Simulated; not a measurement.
# BiMn, PBEsol: a self-consistent calculation at fixed positions

Program: an electronic-structure code (development build), plane waves with its own PAW datasets. The cell is a known structure type with other elements put in, then strained and with its atoms displaced. It was generated, and needn't be a real material.

## Input

Lengths are in Å, energies in eV and positions fractional. Keys for the starting density, mixing and convergence are left out.

```yaml
crystal:
  lattice:
    - [0.004018, 2.855719, 2.871609]
    - [2.887739, 0.000454, 2.875173]
    - [2.903175, 2.874719, -0.014982]
  atoms:
    - { symbol: Bi, position: [0.034206, 0.981761, 0.017362] }
    - { symbol: Mn, position: [0.251815, 0.287216, 0.208568] }
kpoints:
  mp_grid: { grid: [5, 5, 5], shift: [0.0, 0.0, 0.5] }
magnetization:
  spin_polarized: false
scf:
  occupations: { method: fermi_dirac, width: 0.0102 }
  lower_state_search: "off"
hamiltonian:
  pseudopotentials: { kind: paw }
  xc: pbesol
basis:
  ecutwfc: 420
```

## Result

- Free energy: -16107.4163 eV per cell, -8053.7082 eV per atom (its zero depends on the PAW datasets)
- Energy extrapolated to zero smearing: -16107.4155 eV per cell
- Valence electrons: 30
- k-points at the start of the run: 63
- Spin: not polarised

Electrons near each atom are the smooth valence density's integral over a sphere (radii in Å: Bi 1.40, Mn 1.40). The spheres may overlap, only waves up to 11 Å⁻¹ are summed, and the values aren't ionic charges.

| Atom | Electrons |
|---|---|
| Bi 1 | 13.22 |
| Mn 2 | 14.78 |

Long-wave Fourier components of the smooth valence density, as the integral over the cell of the density times exp(-iG·r), in electrons:

| h k l | d, Å | Re | Im |
|---|---|---|---|
| 0 0 1 | 3.344 | 11.6 | -11.7 |
| 1 1 1 | 3.321 | 8.36 | 9.22 |
| 0 1 0 | 3.321 | 6.08 | -9.72 |
| 1 0 0 | 3.315 | 8.41 | -12.9 |
| 0 1 1 | 2.893 | -2.62 | -0.23 |
| 1 1 0 | 2.881 | -2.36 | 1.72 |
| 1 0 1 | 2.865 | -2.71 | -4.92 |
| 1 0 -1 | 2.046 | 12.0 | -2.57 |
| 1 1 2 | 2.043 | 11.7 | 0.68 |
| 0 1 -1 | 2.038 | 11.2 | -2.65 |
| 1 2 1 | 2.038 | 11.9 | -2.08 |
| 1 -1 0 | 2.029 | 11.7 | 0.24 |
| 2 1 1 | 2.025 | 11.7 | -1.81 |
| 0 1 2 | 1.749 | 1.36 | 5.89 |

This state isn't known to be the ground state. Spin polarisation was switched off, and a magnetic state may lie much lower.
